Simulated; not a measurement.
# CdAl2S4, r2SCAN: a self-consistent calculation at fixed positions

Program: an electronic-structure code (development build), plane waves with its own PAW datasets. The cell is a known structure type with other elements put in, at an estimated volume. It was generated, and needn't be a real material.

## Input

Lengths are in Å, energies in eV and positions fractional. Keys for the starting density, mixing and convergence are left out.

```yaml
crystal:
  lattice:
    - [0.0, 5.428286, 0.0]
    - [5.428286, 0.0, 0.0]
    - [2.714143, 2.714143, -5.424349]
  atoms:
    - { symbol: Cd, position: [0.0, 0.0, 0.0] }
    - { symbol: Al, position: [0.5, 0.5, 0.0] }
    - { symbol: Al, position: [0.75, 0.25, 0.5] }
    - { symbol: S, position: [0.37, 0.39, 0.74] }
    - { symbol: S, position: [0.61, 0.11, 0.26] }
    - { symbol: S, position: [0.89, 0.87, 0.74] }
    - { symbol: S, position: [0.13, 0.63, 0.26] }
kpoints:
  mp_grid: { grid: [4, 4, 4], shift: [0.0, 0.0, 0.0] }
magnetization:
  spin_polarized: false
scf:
  occupations: { method: fermi_dirac }
  lower_state_search: "off"
hamiltonian:
  pseudopotentials: { kind: paw }
  xc: r2scan
basis:
  ecutwfc: 500
```

## Result

- Free energy: -12979.3599 eV per cell, -1854.1943 eV per atom (its zero depends on the PAW datasets)
- Energy extrapolated to zero smearing: -12979.3599 eV per cell
- Valence electrons: 50
- k-points at the start of the run: 14
- Spin: not polarised

Electrons near each atom are the smooth valence density's integral over a sphere (radii in Å: Cd 1.40, Al 1.40, S 1.32). The spheres may overlap, only waves up to 11 Å⁻¹ are summed, and the values aren't ionic charges.

| Atom | Electrons |
|---|---|
| Cd 1 | 19.05 |
| Al 2 | 2.06 |
| Al 3 | 2.06 |
| S 4 | 5.43 |
| S 5 | 5.43 |
| S 6 | 5.43 |
| S 7 | 5.43 |

Long-wave Fourier components of the smooth valence density, as its integral over the cell times exp(-iG·r), in electrons:

| h k l | d, Å | Re | Im |
|---|---|---|---|
| 0 0 1 | 5.424 | 16.1 | 0.00 |
| 0 1 0 | 4.854 | 15.4 | -0.57 |
| 0 1 1 | 4.854 | 15.4 | 0.57 |
| 1 0 0 | 4.854 | 15.4 | 0.57 |
| 1 0 1 | 4.854 | 15.4 | -0.57 |
| 1 1 1 | 3.838 | 15.2 | 0.00 |
| 1 -1 0 | 3.838 | 15.2 | 0.00 |
| 1 1 0 | 3.133 | 14.8 | 11.5 |
| 1 1 2 | 3.133 | 14.8 | -11.5 |
| 1 -1 1 | 3.133 | 14.8 | 11.5 |
| 1 -1 -1 | 3.133 | 14.8 | -11.5 |
| 0 1 2 | 3.010 | 13.1 | -0.67 |
| 0 1 -1 | 3.010 | 13.1 | 0.67 |
| 1 0 2 | 3.010 | 13.1 | 0.67 |

This state isn't known to be the ground state.
